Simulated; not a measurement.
# Sr2PdO3, a composed functional: a self-consistent calculation at fixed positions

Program: an electronic-structure code (development build), plane waves with its own PAW datasets. The cell is strained, with displaced atoms. It was generated, and needn't be a real material.

## Input

Lengths are in Å, energies in eV and positions fractional. Keys for the starting density, mixing and convergence are left out.

```yaml
crystal:
  lattice:
    - [0.001626, 3.583075, -0.001504]
    - [4.009337, 0.001821, 0.014788]
    - [1.981567, 1.795173, -6.477258]
  atoms:
    - { symbol: Sr, position: [0.348314, 0.342169, 0.284902] }
    - { symbol: Sr, position: [0.621498, 0.637042, 0.705461] }
    - { symbol: Pd, position: [0.986654, 0.992242, 0.007909], spin: 1.0 }
    - { symbol: O, position: [0.97736, 0.505929, 0.001468] }
    - { symbol: O, position: [0.14298, 0.163827, 0.669528] }
    - { symbol: O, position: [0.857126, 0.834365, 0.319507] }
kpoints:
  mp_grid: { grid: [3, 3, 2], shift: [0, 0, 0] }
magnetization:
  spin_polarized: true
scf:
  occupations: { method: fermi_dirac, width: 0.0352 }
hamiltonian:
  pseudopotentials: { kind: paw }
  xc:
    exchange: pbe
    correlation: pbe
    exx: [{ coeff: 0.34, omega: 0.728 }, { coeff: 0.115 }]
basis:
  ecutwfc: 420
```

## Result

The hybrid ran on the mesh above. Its free energy and density were then corrected to a 5×5×3 mesh, by adding the change that a PBE run showed between the two meshes.

- Free energy: -15776.8499 eV per cell, -2629.4750 eV per atom (its zero depends on the PAW datasets)
- Valence electrons: 56
- k-points at the start of the run: 10
- Spin: collinear, with every site's spin moment under 0.01 μB

Electrons near each atom are the smooth valence density's integral over a sphere (radii in Å: Sr 1.40, Pd 1.40, O 0.95). The spheres may overlap, only waves up to 11 Å⁻¹ are summed, and the values aren't ionic charges.

| Atom | Electrons |
|---|---|
| Sr 1 | 8.09 |
| Sr 2 | 8.06 |
| Pd 3 | 17.57 |
| O 4 | 5.76 |
| O 5 | 5.63 |
| O 6 | 5.66 |

Long-wave Fourier components of the smooth valence density, as the integral over the cell of the density times exp(-iG·r), in electrons:

| h k l | d, Å | Re | Im |
|---|---|---|---|
| 0 0 1 | 6.484 | 12.6 | -1.14 |
| 0 1 0 | 3.838 | 6.53 | 0.39 |
| 0 1 1 | 3.822 | 6.51 | -0.24 |
| 1 0 1 | 3.454 | 15.5 | 0.47 |
| 1 0 0 | 3.453 | 16.6 | 1.06 |
| 0 0 2 | 3.242 | 2.36 | -2.25 |
| 0 1 -1 | 2.950 | 6.29 | 1.81 |
| 0 1 2 | 2.929 | 6.13 | 0.03 |
| 1 0 2 | 2.760 | 14.2 | 1.00 |
| 1 0 -1 | 2.757 | 13.9 | 2.84 |
| 1 1 1 | 2.673 | 22.4 | 2.30 |
| 1 -1 0 | 2.670 | 22.6 | -0.20 |
| 1 1 0 | 2.475 | 1.41 | 0.60 |
| 1 -1 1 | 2.474 | -0.88 | -1.08 |

This state isn't known to be the ground state.
